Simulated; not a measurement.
# RbBiBr3, PBE: a self-consistent calculation at fixed positions

Program: an electronic-structure code (development build), plane waves with its own PAW datasets. The cell is a known structure type with other elements put in, then strained and with its atoms displaced. It was generated, and needn't be a real material.

## Input

Lengths are in Å, energies in eV and positions fractional. Keys for the starting density, mixing and convergence are left out.

```yaml
crystal:
  lattice:
    - [5.756221, 0.045861, -0.046299]
    - [0.045861, 5.737269, 0.015436]
    - [-0.046299, 0.015436, 5.720643]
  atoms:
    - { symbol: Rb, position: [0.026073, 0.963141, 0.987477] }
    - { symbol: Bi, position: [0.499697, 0.494044, 0.458861] }
    - { symbol: Br, position: [0.984053, 0.520028, 0.480666] }
    - { symbol: Br, position: [0.502065, 0.993719, 0.548812] }
    - { symbol: Br, position: [0.485831, 0.49882, 0.95622] }
kpoints:
  mp_grid: { grid: [3, 3, 3], shift: [0.0, 0.0, 0.0] }
magnetization:
  spin_polarized: false
scf:
  occupations: { method: gaussian, width: 0.2248 }
  lower_state_search: "off"
hamiltonian:
  pseudopotentials: { kind: paw }
  xc: pbe
basis:
  ecutwfc: 420
```

## Result

- Free energy: -24017.8361 eV per cell, -4803.5672 eV per atom (its zero depends on the PAW datasets)
- Energy extrapolated to zero smearing: -24017.7977 eV per cell
- Valence electrons: 45
- k-points at the start of the run: 14
- Spin: not polarised

Electrons near each atom are the smooth valence density's integral over a sphere (radii in Å: Rb 1.40, Bi 1.40, Br 1.40). The spheres may overlap, only waves up to 11 Å⁻¹ are summed, and the values aren't ionic charges.

| Atom | Electrons |
|---|---|
| Rb 1 | 7.42 |
| Bi 2 | 12.71 |
| Br 3 | 6.08 |
| Br 4 | 6.08 |
| Br 5 | 6.09 |

Long-wave Fourier components of the smooth valence density, as its integral over the cell times exp(-iG·r), in electrons:

| h k l | d, Å | Re | Im |
|---|---|---|---|
| 1 0 0 | 5.755 | -11.0 | -1.03 |
| 0 1 0 | 5.737 | -10.9 | 2.02 |
| 0 0 1 | 5.720 | -10.4 | -0.02 |
| 1 1 0 | 4.096 | 11.4 | 1.22 |
| 1 0 -1 | 4.090 | 10.8 | -1.78 |
| 0 1 1 | 4.062 | 10.9 | 4.63 |
| 0 1 -1 | 4.039 | 11.2 | -2.78 |
| 1 -1 0 | 4.031 | 10.9 | -2.92 |
| 1 0 1 | 4.024 | 11.1 | -1.73 |
| 1 1 -1 | 3.342 | 6.22 | 1.86 |
| 1 -1 -1 | 3.319 | 5.89 | 0.94 |
| 1 1 1 | 3.318 | 6.18 | -1.26 |
| 1 -1 1 | 3.271 | 5.40 | -2.21 |
| 2 0 0 | 2.878 | 19.1 | -0.29 |

This state isn't known to be the ground state.
